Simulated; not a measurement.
# HCl, r2SCAN: a self-consistent calculation at fixed positions

Program: an electronic-structure code (development build), plane waves with its own PAW datasets. The cell matches entry 1010388 of the Crystallography Open Database, at 1.022 times its volume per atom.

## Input

Lengths are in Å, energies in eV and positions fractional. Keys for the starting density, mixing and convergence are left out.

```yaml
crystal:
  lattice:
    - [-2.533121, 2.694273, 0.0]
    - [2.533121, 0.0, 2.87557]
    - [2.533121, 2.694273, 0.0]
  atoms:
    - { symbol: H, position: [0.0, 0.0, 0.0] }
    - { symbol: Cl, position: [0.5, 0.0, 0.5] }
kpoints:
  mp_grid: { grid: [6, 6, 6], shift: [0.0, 0.5, 0.0] }
magnetization:
  spin_polarized: false
scf:
  occupations: { method: cold, width: 0.0809 }
  lower_state_search: "off"
hamiltonian:
  pseudopotentials: { kind: paw }
  xc: r2scan
basis:
  ecutwfc: 500
```

## Result

- Free energy: -1097.2482 eV per cell, -548.6241 eV per atom (its zero depends on the PAW datasets)
- Energy extrapolated to zero smearing: -1097.2482 eV per cell
- Valence electrons: 8
- k-points at the start of the run: 42
- Spin: not polarised

Electrons near each atom are the smooth valence density's integral over a sphere (radii in Å: H 0.66, Cl 1.28). The spheres may overlap, only waves up to 11 Å⁻¹ are summed, and the values aren't ionic charges.

| Atom | Electrons |
|---|---|
| H 1 | 0.28 |
| Cl 2 | 5.96 |

Long-wave Fourier components of the smooth valence density, as its integral over the cell times exp(-iG·r), in electrons:

| h k l | d, Å | Re | Im |
|---|---|---|---|
| 0 0 1 | 3.106 | -3.20 | 0.00 |
| 0 1 1 | 3.106 | -3.20 | 0.00 |
| 1 0 0 | 3.106 | -3.20 | 0.00 |
| 1 -1 0 | 3.106 | -3.20 | 0.00 |
| 0 1 0 | 2.876 | 3.55 | 0.00 |
| 1 0 1 | 2.694 | 3.20 | 0.00 |
| 1 -1 -1 | 2.533 | 2.88 | 0.00 |
| 1 1 1 | 1.966 | 1.44 | 0.00 |
| 1 -1 1 | 1.966 | 1.44 | 0.00 |
| 1 0 -1 | 1.901 | 1.29 | 0.00 |
| 1 -2 -1 | 1.901 | 1.29 | 0.00 |
| 0 1 2 | 1.845 | 1.15 | 0.00 |
| 2 -1 0 | 1.845 | 1.15 | 0.00 |
| 0 1 -1 | 1.701 | -0.48 | 0.00 |

This state isn't known to be the ground state.
